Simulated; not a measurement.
# BiS4Cd, PBEsol: a self-consistent calculation at fixed positions

Program: an electronic-structure code (development build), plane waves with its own PAW datasets. The cell is a known structure type with other elements put in, at an estimated volume. It was generated, and needn't be a real material.

## Input

Lengths are in Å, energies in eV and positions fractional. Keys for the starting density, mixing and convergence are left out.

```yaml
crystal:
  lattice:
    - [0.0, 0.0, 4.436799]
    - [5.881576, -5.881576, 2.218399]
    - [5.881576, 5.881576, -2.218399]
  atoms:
    - { symbol: Bi, position: [0.0, 0.0, 0.0] }
    - { symbol: S, position: [0.424, 0.014, 0.282] }
    - { symbol: S, position: [0.562, 0.282, 0.986] }
    - { symbol: S, position: [0.156, 0.986, 0.718] }
    - { symbol: S, position: [0.858, 0.718, 0.014] }
    - { symbol: Cd, position: [0.75, 0.5, 0.5] }
kpoints:
  mp_grid: { grid: [4, 2, 2], shift: [0.0, 0.0, 0.0] }
magnetization:
  spin_polarized: false
scf:
  occupations: { method: fermi_dirac, width: 0.0143 }
  lower_state_search: "off"
hamiltonian:
  pseudopotentials: { kind: paw }
  xc: pbesol
basis:
  ecutwfc: 420
```

## Result

- Free energy: -23958.0905 eV per cell, -3993.0151 eV per atom (its zero depends on the PAW datasets)
- Energy extrapolated to zero smearing: -23958.0794 eV per cell
- Valence electrons: 59
- k-points at the start of the run: 12
- Spin: not polarised

Electrons near each atom are the smooth valence density's integral over a sphere (radii in Å: Bi 1.40, S 1.32, Cd 1.40). The spheres may overlap, only waves up to 11 Å⁻¹ are summed, and the values aren't ionic charges.

| Atom | Electrons |
|---|---|
| Bi 1 | 12.61 |
| S 2 | 4.89 |
| S 3 | 4.89 |
| S 4 | 4.89 |
| S 5 | 4.89 |
| Cd 6 | 18.48 |

Long-wave Fourier components of the smooth valence density, as its integral over the cell times exp(-iG·r), in electrons:

| h k l | d, Å | Re | Im |
|---|---|---|---|
| 0 0 1 | 8.318 | 3.35 | 0.00 |
| 0 1 0 | 8.318 | 3.35 | 0.00 |
| 0 1 1 | 5.882 | 25.9 | 0.00 |
| 0 1 -1 | 5.882 | 25.9 | 0.00 |
| 0 0 2 | 4.159 | 26.4 | 0.00 |
| 0 2 0 | 4.159 | 26.4 | 0.00 |
| 1 0 0 | 4.151 | 7.76 | 15.4 |
| 1 0 -1 | 4.151 | 7.76 | -15.4 |
| 1 1 0 | 4.151 | 7.77 | -15.4 |
| 1 1 -1 | 4.151 | 7.77 | 15.4 |
| 0 2 1 | 3.720 | -14.8 | 0.00 |
| 0 1 2 | 3.720 | -12.1 | 0.00 |
| 0 1 -2 | 3.720 | -14.8 | 0.00 |
| 0 2 -1 | 3.720 | -12.1 | 0.00 |

This state isn't known to be the ground state.
